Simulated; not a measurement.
# MgNiF5, LDA with spin-orbit coupling: a self-consistent calculation at fixed positions

Program: an electronic-structure code (development build), plane waves with its own PAW datasets. The cell is a known structure type with other elements put in, at an estimated volume. It was generated, and needn't be a real material.

## Input

Lengths are in Å, energies in eV and positions fractional. Keys for the starting density, mixing and convergence are left out.

```yaml
crystal:
  lattice:
    - [0.0, 0.0, 3.49183043]
    - [3.58151563, -3.01728435, 1.74591471]
    - [3.58151563, 3.01728435, -1.74591471]
  atoms:
    - { symbol: Mg, position: [0.0, 0.0, 0.0] }
    - { symbol: Ni, position: [0.0, 0.5, 0.5], spin: 2, spin_axis: [0.0, 0.0, 1.0] }
    - { symbol: F, position: [0.0, 0.74, 0.74] }
    - { symbol: F, position: [0.0, 0.26, 0.26] }
    - { symbol: F, position: [0.5, 0.5, 0.5] }
    - { symbol: F, position: [0.71, 0.79, 0.21] }
    - { symbol: F, position: [0.29, 0.21, 0.79] }
kpoints:
  mp_grid: { grid: [6, 4, 4], shift: [0.5, 0.5, 0.5] }
magnetization:
  noncollinear: true
  spin_orbit: true
scf:
  occupations: { method: fermi_dirac }
hamiltonian:
  pseudopotentials: { kind: paw_fr }
  xc: lda
basis:
  ecutwfc: 420
```

## Result

- Free energy: -11646.1369 eV per cell, -1663.7338 eV per atom (its zero depends on the PAW datasets)
- Energy extrapolated to zero smearing: -11646.1081 eV per cell
- Valence electrons: 63
- k-points at the start of the run: 30
- Spin: spinor wavefunctions
- Total spin moment of the cell: about (0.0, 0.0, 0.2) μB

Electrons near each atom are the smooth valence density's integral over a sphere (radii in Å: Mg 1.40, Ni 1.38, F 0.96). The spheres may overlap, only waves up to 11 Å⁻¹ are summed, and the values aren't ionic charges. The spin moments are the program's own, under a smooth weight round each atom that overlaps its neighbours', so an atom can show some of a neighbour's spin and they needn't add up to the total.

| Atom | Electrons | Spin moment (x, y, z), μB |
|---|---|---|
| Mg 1 | 9.70 | 0.00, 0.00, 0.01 |
| Ni 2 | 20.72 | 0.00, 0.00, 0.19 |
| F 3 | 6.79 | 0.00, 0.00, 0.03 |
| F 4 | 6.79 | 0.00, 0.00, 0.03 |
| F 5 | 6.82 | 0.00, 0.00, 0.02 |
| F 6 | 6.76 | 0.00, 0.00, 0.04 |
| F 7 | 6.76 | 0.00, 0.00, 0.04 |

Long-wave Fourier components of the smooth valence density, as its integral over the cell times exp(-iG·r), in electrons:

| h k l | d, Å | Re | Im |
|---|---|---|---|
| 0 0 1 | 4.615 | -11.3 | 0.00 |
| 0 1 0 | 4.615 | -11.3 | 0.00 |
| 0 1 1 | 3.582 | 27.6 | 0.00 |
| 1 0 -1 | 3.139 | -12.7 | 0.00 |
| 1 1 0 | 3.139 | -12.7 | 0.00 |
| 1 0 0 | 3.022 | 23.2 | 0.00 |
| 1 1 -1 | 3.022 | 23.2 | 0.00 |
| 0 1 -1 | 3.017 | 27.3 | 0.00 |
| 1 0 -2 | 2.310 | 1.91 | 0.00 |
| 1 1 1 | 2.310 | 1.91 | 0.00 |
| 1 2 0 | 2.310 | 1.91 | 0.00 |
| 1 -1 -1 | 2.310 | 1.91 | 0.00 |
| 0 0 2 | 2.308 | 5.32 | 0.00 |
| 0 2 0 | 2.308 | 5.32 | 0.00 |

This state isn't known to be the ground state.
